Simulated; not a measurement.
# Yb4Tb2, r2SCAN +U: a self-consistent calculation at fixed positions

Program: an electronic-structure code (development build), plane waves with its own PAW datasets. The cell is a stack of two films. It was generated, and needn't be a real material.

## Input

Lengths are in Å, energies in eV and positions fractional. Keys for the starting density, mixing and convergence are left out.

```yaml
crystal:
  lattice:
    - [5.942781, 0.021124, -0.133951]
    - [0.013167, 3.801453, 0.003846]
    - [-0.243814, 0.011231, 10.954106]
  atoms:
    - { symbol: Yb, position: [0.12914, 0.214869, 0.111478], spin: 1.0 }
    - { symbol: Yb, position: [0.130086, 0.714831, 0.465573], spin: 1.0 }
    - { symbol: Yb, position: [0.682952, 0.734107, 0.224938], spin: 1.0 }
    - { symbol: Yb, position: [0.70303, 0.086983, 0.563392], spin: 1.0 }
    - { symbol: Tb, position: [0.708407, 0.538605, 0.876574], spin: 6.0 }
    - { symbol: Tb, position: [0.204628, 0.930669, 0.793661], spin: 6.0 }
kpoints:
  mp_grid: { grid: [3, 5, 2], shift: [0.0, 0.5, 0.0] }
magnetization:
  spin_polarized: true
scf:
  occupations: { method: fermi_dirac, width: 0.0312 }
hamiltonian:
  pseudopotentials: { kind: paw }
  xc: r2scan
  hubbard:
    projectors: all-electron-ortho-atomic
    sites: [{ species: Yb, l: f, u_eff: 6.57 }]
basis:
  ecutwfc: 500
```

## Result

- Free energy: -75134.2718 eV per cell, -12522.3786 eV per atom (its zero depends on the PAW datasets)
- Energy extrapolated to zero smearing: -75134.2565 eV per cell
- Valence electrons: 134
- k-points at the start of the run: 16
- Spin: collinear
- Total spin moment of the cell: about 14.9 μB

Electrons near each atom are the smooth valence density's integral over a sphere (radii in Å: Yb 1.40, Tb 1.40). The spheres may overlap, only waves up to 11 Å⁻¹ are summed, and the values aren't ionic charges. The spin moments are the program's own, from other spheres that don't overlap.

| Atom | Electrons | Spin moment, μB |
|---|---|---|
| Yb 1 | 22.03 | 0.05 |
| Yb 2 | 22.05 | 0.04 |
| Yb 3 | 22.03 | 0.04 |
| Yb 4 | 22.05 | 0.05 |
| Tb 5 | 16.62 | 6.50 |
| Tb 6 | 16.62 | 6.52 |

Long-wave Fourier components of the smooth valence density, as its integral over the cell times exp(-iG·r), in electrons:

| h k l | d, Å | Re | Im |
|---|---|---|---|
| 0 0 1 | 10.946 | -4.77 | -3.63 |
| 1 0 0 | 5.938 | 14.8 | 8.98 |
| 0 0 2 | 5.473 | 4.10 | -9.25 |
| 1 0 -1 | 5.320 | -2.36 | -0.52 |
| 1 0 1 | 5.124 | 1.49 | -10.1 |
| 1 0 -2 | 4.117 | 10.1 | -4.43 |
| 1 0 2 | 3.938 | 18.1 | -9.65 |
| 0 1 0 | 3.801 | 13.1 | 17.6 |
| 0 0 3 | 3.649 | -56.9 | 7.03 |
| 0 1 1 | 3.594 | -6.99 | -6.95 |
| 0 1 -1 | 3.588 | -19.7 | -24.0 |
| 1 1 0 | 3.212 | -2.37 | -12.9 |
| 1 -1 0 | 3.191 | 7.39 | -5.37 |
| 1 0 -3 | 3.173 | 52.6 | 36.0 |

This state isn't known to be the ground state. An open f shell has many self-consistent states, and a run often ends in a higher one.
